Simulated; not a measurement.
# F6Cs2MnK, PBE +U: a self-consistent calculation at fixed positions

Program: an electronic-structure code (development build), plane waves with its own PAW datasets. The cell matches entry 1522260 of the Crystallography Open Database, at 0.961 times its volume per atom.

## Input

Lengths are in Å, energies in eV and positions fractional. Keys for the starting density, mixing and convergence are left out.

```yaml
crystal:
  lattice:
    - [-3.0221607, 3.0221607, 4.4306277]
    - [3.0221607, -3.0221607, 4.4306277]
    - [3.0221607, 3.0221607, -4.4306277]
  atoms:
    - { symbol: F, position: [0.218, 0.218, 0.0] }
    - { symbol: F, position: [0.782, 0.782, 0.0] }
    - { symbol: F, position: [0.21, 0.21, 0.42] }
    - { symbol: F, position: [0.21, 0.79, 0.0] }
    - { symbol: F, position: [0.79, 0.79, 0.58] }
    - { symbol: F, position: [0.79, 0.21, 0.0] }
    - { symbol: Cs, position: [0.25, 0.75, 0.5] }
    - { symbol: Cs, position: [0.75, 0.25, 0.5] }
    - { symbol: Mn, position: [0.0, 0.0, 0.0] }
    - { symbol: K, position: [0.5, 0.5, 0.0] }
kpoints:
  mp_grid: { grid: [4, 4, 4], shift: [0.0, 0.0, 0.0] }
magnetization:
  spin_polarized: true
scf:
  occupations: { method: fermi_dirac, width: 0.0443 }
hamiltonian:
  pseudopotentials: { kind: paw }
  xc: pbe
  hubbard:
    projectors: all-electron-ortho-atomic
    sites: [{ species: Mn, l: d, u_eff: 4.04 }]
basis:
  ecutwfc: 420
```

## Result

- Free energy: -21635.9693 eV per cell, -2163.5969 eV per atom (its zero depends on the PAW datasets)
- Energy extrapolated to zero smearing: -21635.9693 eV per cell
- Valence electrons: 84
- k-points at the start of the run: 36 (the crystal's symmetry wasn't imposed)
- Spin: collinear
- Total spin moment of the cell: about 4.0 μB

Electrons near each atom are the smooth valence density's integral over a sphere (radii in Å: F 0.96, Cs 1.40, Mn 1.40, K 1.40). The spheres may overlap, only waves up to 11 Å⁻¹ are summed, and the values aren't ionic charges. The spin moments are the program's own, from other spheres that don't overlap.

| Atom | Electrons | Spin moment, μB |
|---|---|---|
| F 1 | 6.76 | 0.07 |
| F 2 | 6.76 | 0.07 |
| F 3 | 6.78 | 0.02 |
| F 4 | 6.78 | 0.02 |
| F 5 | 6.78 | 0.02 |
| F 6 | 6.78 | 0.02 |
| Cs 7 | 6.73 | 0.00 |
| Cs 8 | 6.73 | 0.00 |
| Mn 9 | 16.33 | 3.15 |
| K 10 | 7.96 | 0.00 |

Eigenvalues of the Hubbard occupation matrices (spin up; spin down):

- Mn 9 3d: 0.33 0.99 0.99 1.00 1.00; 0.07 0.07 0.09 0.17 0.23

Long-wave Fourier components of the smooth valence density, as its integral over the cell times exp(-iG·r), in electrons:

| h k l | d, Å | Re | Im |
|---|---|---|---|
| 0 1 0 | 4.993 | 14.7 | 0.00 |
| 0 1 -1 | 4.993 | 14.7 | 0.00 |
| 1 0 0 | 4.993 | 14.7 | 0.00 |
| 1 0 -1 | 4.993 | 14.7 | 0.00 |
| 1 1 -1 | 4.431 | 21.8 | 0.00 |
| 0 0 1 | 4.274 | 22.6 | 0.00 |
| 1 -1 0 | 4.274 | 22.6 | 0.00 |
| 0 2 -1 | 3.076 | 12.8 | 0.00 |
| 1 1 0 | 3.076 | 12.8 | 0.00 |
| 1 1 -2 | 3.076 | 12.8 | 0.00 |
| 2 0 -1 | 3.076 | 12.8 | 0.00 |
| 1 -1 -1 | 3.022 | 13.1 | 0.00 |
| 1 -1 1 | 3.022 | 13.1 | 0.00 |
| 1 2 -1 | 2.654 | 4.17 | 0.00 |

This state isn't known to be the ground state.
